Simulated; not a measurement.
# GeLiGa, HSE06: a self-consistent calculation at fixed positions

Program: an electronic-structure code (development build), plane waves with its own PAW datasets. The cell is a known structure type with other elements put in, then strained and with its atoms displaced. It was generated, and needn't be a real material.

## Input

Lengths are in Å, energies in eV and positions fractional. Keys for the starting density, mixing and convergence are left out.

```yaml
crystal:
  lattice:
    - [-0.023421, 2.951344, 2.955731]
    - [3.117738, 0.000782, 2.931527]
    - [3.235636, 3.045038, -0.117116]
  atoms:
    - { symbol: Ge, position: [0.455524, 0.544989, 0.485311] }
    - { symbol: Li, position: [0.776397, 0.747265, 0.719475] }
    - { symbol: Ga, position: [0.259864, 0.221546, 0.259425] }
kpoints:
  mp_grid: { grid: [3, 3, 3], shift: [0, 0, 0] }
magnetization:
  spin_polarized: false
scf:
  occupations: { method: fermi_dirac }
hamiltonian:
  pseudopotentials: { kind: paw }
  xc: hse06
basis:
  ecutwfc: 420
```

## Result

The hybrid ran on the mesh above. Its free energy and density were then corrected to a 5×5×5 mesh, by adding the change that a PBE run showed between the two meshes.

- Free energy: -8284.5039 eV per cell, -2761.5013 eV per atom (its zero depends on the PAW datasets)
- Valence electrons: 30
- k-points at the start of the run: 14
- Spin: not polarised

Electrons near each atom are the smooth valence density's integral over a sphere (radii in Å: Ge 1.40, Li 1.40, Ga 1.40). The spheres may overlap, only waves up to 11 Å⁻¹ are summed, and the values aren't ionic charges.

| Atom | Electrons |
|---|---|
| Ge 1 | 13.06 |
| Li 2 | 2.78 |
| Ga 3 | 11.96 |

Long-wave Fourier components of the smooth valence density, as the integral over the cell of the density times exp(-iG·r), in electrons:

| h k l | d, Å | Re | Im |
|---|---|---|---|
| 0 0 1 | 3.658 | -11.7 | -8.95 |
| 1 0 0 | 3.510 | -10.4 | -10.7 |
| 0 1 0 | 3.481 | -8.44 | -4.69 |
| 1 1 1 | 3.476 | -10.9 | 6.83 |
| 0 1 1 | 3.185 | -1.26 | -3.42 |
| 1 1 0 | 2.999 | -1.10 | -0.80 |
| 1 0 1 | 2.996 | -1.78 | 4.57 |
| 1 0 -1 | 2.234 | 16.8 | 0.90 |
| 1 1 2 | 2.215 | 16.8 | 1.76 |
| 0 1 -1 | 2.152 | 15.8 | -1.32 |
| 1 -1 0 | 2.151 | 15.1 | 2.02 |
| 1 2 1 | 2.136 | 16.1 | 0.34 |
| 2 1 1 | 2.088 | 15.7 | 2.47 |
| 0 1 2 | 1.946 | -6.86 | 6.15 |

This state isn't known to be the ground state.
